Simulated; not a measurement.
# NSeCa3, PBE: a self-consistent calculation at fixed positions

Program: an electronic-structure code (development build), plane waves with its own PAW datasets. The cell is a known structure type with other elements put in, then strained and with its atoms displaced. It was generated, and needn't be a real material.

## Input

Lengths are in Å, energies in eV and positions fractional. Keys for the starting density, mixing and convergence are left out.

```yaml
crystal:
  lattice:
    - [5.085825, 0.007967, -0.005598]
    - [0.007967, 5.100568, -0.008888]
    - [-0.005598, -0.008888, 5.0849]
  atoms:
    - { symbol: "N", position: [0.991442, 0.99653, 0.007716] }
    - { symbol: Se, position: [0.502838, 0.495816, 0.509261] }
    - { symbol: Ca, position: [0.001684, 0.512754, 0.500056] }
    - { symbol: Ca, position: [0.504055, 0.000683, 0.497329] }
    - { symbol: Ca, position: [0.499571, 0.491735, 0.004753] }
kpoints:
  mp_grid: { grid: [4, 4, 4], shift: [0.5, 0.5, 0.5] }
magnetization:
  spin_polarized: false
scf:
  occupations: { method: cold, width: 0.1508 }
  lower_state_search: "off"
hamiltonian:
  pseudopotentials: { kind: paw }
  xc: pbe
basis:
  ecutwfc: 420
```

## Result

- Free energy: -11302.2763 eV per cell, -2260.4553 eV per atom (its zero depends on the PAW datasets)
- Energy extrapolated to zero smearing: -11302.2618 eV per cell
- Valence electrons: 51
- k-points at the start of the run: 32
- Spin: not polarised

Electrons near each atom are the smooth valence density's integral over a sphere (radii in Å: N 1.02, Se 1.40, Ca 1.40). The spheres may overlap, only waves up to 11 Å⁻¹ are summed, and the values aren't ionic charges.

| Atom | Electrons |
|---|---|
| N 1 | 4.23 |
| Se 2 | 15.59 |
| Ca 3 | 8.61 |
| Ca 4 | 8.60 |
| Ca 5 | 8.61 |

Long-wave Fourier components of the smooth valence density, as its integral over the cell times exp(-iG·r), in electrons:

| h k l | d, Å | Re | Im |
|---|---|---|---|
| 0 1 0 | 5.101 | -17.0 | -0.08 |
| 1 0 0 | 5.086 | -17.0 | 0.59 |
| 0 0 1 | 5.085 | -17.0 | 0.22 |
| 0 1 -1 | 3.607 | 9.72 | 0.41 |
| 1 1 0 | 3.607 | 9.78 | 1.52 |
| 1 0 -1 | 3.600 | 9.73 | 0.48 |
| 1 -1 0 | 3.596 | 9.76 | -1.04 |
| 0 1 1 | 3.595 | 9.73 | -1.23 |
| 1 0 1 | 3.592 | 9.72 | -0.72 |
| 1 1 -1 | 2.948 | 8.96 | -0.61 |
| 1 -1 1 | 2.937 | 9.00 | 0.97 |
| 1 1 1 | 2.936 | 8.96 | 0.18 |
| 1 -1 -1 | 2.935 | 8.93 | 0.18 |
| 0 2 0 | 2.550 | 27.0 | 0.32 |

This state isn't known to be the ground state.
